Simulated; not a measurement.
# Zn12Sc, PBE: a self-consistent calculation at fixed positions

Program: an electronic-structure code (development build), plane waves with its own PAW datasets. The cell is strained, with displaced atoms. It was generated, and needn't be a real material.

## Input

Lengths are in Å, energies in eV and positions fractional. Keys for the starting density, mixing and convergence are left out.

```yaml
crystal:
  lattice:
    - [0.013164, -0.001689, 5.229189]
    - [4.505031, -4.497853, 2.627329]
    - [4.489557, 4.495542, -2.604756]
  atoms:
    - { symbol: Zn, position: [0.537099, 0.021129, 0.495112] }
    - { symbol: Zn, position: [0.50458, 0.477958, 0.010226] }
    - { symbol: Zn, position: [0.082072, 0.002095, 0.536679] }
    - { symbol: Zn, position: [0.951763, 0.494992, 0.982333] }
    - { symbol: Sc, position: [0.019207, 0.963185, 0.036483] }
    - { symbol: Zn, position: [0.941713, 0.356379, 0.324356] }
    - { symbol: Zn, position: [0.375451, 0.65353, 0.400615] }
    - { symbol: Zn, position: [0.056255, 0.6908, 0.685406] }
    - { symbol: Zn, position: [0.596001, 0.367654, 0.610773] }
    - { symbol: Zn, position: [0.488093, 0.790973, 0.782671] }
    - { symbol: Zn, position: [0.170804, 0.26936, 0.728237] }
    - { symbol: Zn, position: [0.511744, 0.19616, 0.181644] }
    - { symbol: Zn, position: [0.737014, 0.787823, 0.230303] }
kpoints:
  mp_grid: { grid: [4, 3, 3], shift: [0.0, 0.5, 0.0] }
magnetization:
  spin_polarized: false
scf:
  occupations: { method: fermi_dirac }
  lower_state_search: "off"
hamiltonian:
  pseudopotentials: { kind: paw }
  xc: pbe
basis:
  ecutwfc: 420
```

## Result

- Free energy: -41963.6500 eV per cell, -3227.9731 eV per atom (its zero depends on the PAW datasets)
- Energy extrapolated to zero smearing: -41963.5714 eV per cell
- Valence electrons: 155
- k-points at the start of the run: 19
- Spin: not polarised

Electrons near each atom are the smooth valence density's integral over a sphere (radii in Å: Zn 1.40, Sc 1.40). The spheres may overlap, only waves up to 11 Å⁻¹ are summed, and the values aren't ionic charges.

| Atom | Electrons |
|---|---|
| Zn 1 | 11.36 |
| Zn 2 | 11.43 |
| Zn 3 | 11.67 |
| Zn 4 | 11.38 |
| Sc 5 | 9.33 |
| Zn 6 | 11.28 |
| Zn 7 | 11.34 |
| Zn 8 | 11.32 |
| Zn 9 | 11.36 |
| Zn 10 | 11.47 |
| Zn 11 | 11.46 |
| Zn 12 | 11.33 |
| Zn 13 | 11.29 |

Long-wave Fourier components of the smooth valence density, as its integral over the cell times exp(-iG·r), in electrons:

| h k l | d, Å | Re | Im |
|---|---|---|---|
| 0 1 0 | 6.361 | -7.48 | 1.28 |
| 0 0 1 | 6.357 | -10.5 | 2.15 |
| 1 1 0 | 4.531 | 0.77 | -4.17 |
| 1 1 -1 | 4.522 | -11.4 | -0.01 |
| 1 0 0 | 4.519 | -5.98 | -0.43 |
| 1 0 -1 | 4.511 | -13.4 | 2.39 |
| 0 1 1 | 4.497 | -19.6 | -2.11 |
| 0 1 -1 | 4.496 | -11.1 | 4.27 |
| 1 2 0 | 3.196 | -5.68 | 8.73 |
| 1 1 1 | 3.194 | -1.23 | 5.11 |
| 1 2 -1 | 3.193 | 10.2 | -0.70 |
| 1 0 1 | 3.190 | 21.5 | 13.0 |
| 1 1 -2 | 3.185 | 5.34 | 7.44 |
| 1 -1 0 | 3.184 | 0.72 | -3.52 |

This state isn't known to be the ground state.
